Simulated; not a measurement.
# Al2F10Mn2, PBE: a self-consistent calculation at fixed positions

Program: an electronic-structure code (development build), plane waves with its own PAW datasets. The cell is strained, with displaced atoms. It was generated, and needn't be a real material.

## Input

Lengths are in Å, energies in eV and positions fractional. Keys for the starting density, mixing and convergence are left out.

```yaml
crystal:
  lattice:
    - [-9.969261, 0.092202, 0.041072]
    - [-0.015413, 0.005226, 3.606137]
    - [-0.055306, 5.133152, 1.810257]
  atoms:
    - { symbol: Al, position: [0.752663, 0.828337, 0.417349] }
    - { symbol: Al, position: [0.243129, 0.175994, 0.632749] }
    - { symbol: F, position: [0.881939, 0.746824, 0.657615] }
    - { symbol: F, position: [0.11295, 0.353348, 0.376822] }
    - { symbol: F, position: [0.607925, 0.75657, 0.638863] }
    - { symbol: F, position: [0.396117, 0.374274, 0.369639] }
    - { symbol: F, position: [0.747419, 0.277097, 0.399535] }
    - { symbol: F, position: [0.27012, 0.661441, 0.617961] }
    - { symbol: F, position: [0.883446, 0.942032, 0.125373] }
    - { symbol: F, position: [0.117292, 0.055827, 0.914813] }
    - { symbol: F, position: [0.605751, 0.949118, 0.110787] }
    - { symbol: F, position: [0.382128, 0.01631, 0.88891] }
    - { symbol: Mn, position: [0.993356, 0.485917, 0.004925] }
    - { symbol: Mn, position: [0.50152, 0.499083, 0.975303] }
kpoints:
  mp_grid: { grid: [2, 5, 4], shift: [0.0, 0.0, 0.0] }
magnetization:
  spin_polarized: false
scf:
  occupations: { method: fermi_dirac }
  lower_state_search: "off"
hamiltonian:
  pseudopotentials: { kind: paw }
  xc: pbe
basis:
  ecutwfc: 420
```

## Result

- Free energy: -16961.3553 eV per cell, -1211.5254 eV per atom (its zero depends on the PAW datasets)
- Energy extrapolated to zero smearing: -16961.0821 eV per cell
- Valence electrons: 106
- k-points at the start of the run: 22
- Spin: not polarised

Electrons near each atom are the smooth valence density's integral over a sphere (radii in Å: Al 1.40, F 0.96, Mn 1.40). The spheres may overlap, only waves up to 11 Å⁻¹ are summed, and the values aren't ionic charges.

| Atom | Electrons |
|---|---|
| Al 1 | 4.30 |
| Al 2 | 3.56 |
| F 3 | 6.74 |
| F 4 | 6.71 |
| F 5 | 6.74 |
| F 6 | 6.67 |
| F 7 | 6.85 |
| F 8 | 6.81 |
| F 9 | 6.70 |
| F 10 | 6.71 |
| F 11 | 6.67 |
| F 12 | 6.71 |
| Mn 13 | 13.91 |
| Mn 14 | 13.95 |

Long-wave Fourier components of the smooth valence density, as its integral over the cell times exp(-iG·r), in electrons:

| h k l | d, Å | Re | Im |
|---|---|---|---|
| 1 0 0 | 9.968 | -1.70 | 0.61 |
| 0 0 1 | 5.130 | 16.3 | 2.22 |
| 2 0 0 | 4.984 | 18.0 | 2.32 |
| 1 0 1 | 4.596 | 8.70 | -3.30 |
| 1 0 -1 | 4.527 | -5.94 | 2.71 |
| 2 0 1 | 3.608 | 30.2 | -0.51 |
| 2 0 -1 | 3.542 | 33.3 | 0.00 |
| 0 1 1 | 3.405 | -14.5 | 1.61 |
| 0 1 0 | 3.399 | -10.8 | 2.26 |
| 3 0 0 | 3.323 | -0.50 | 1.46 |
| 1 1 1 | 3.236 | 7.58 | -7.82 |
| 1 1 0 | 3.219 | -7.13 | 3.01 |
| 1 -1 0 | 3.216 | 7.51 | 8.60 |
| 1 -1 -1 | 3.208 | -7.38 | -8.05 |

This state isn't known to be the ground state.
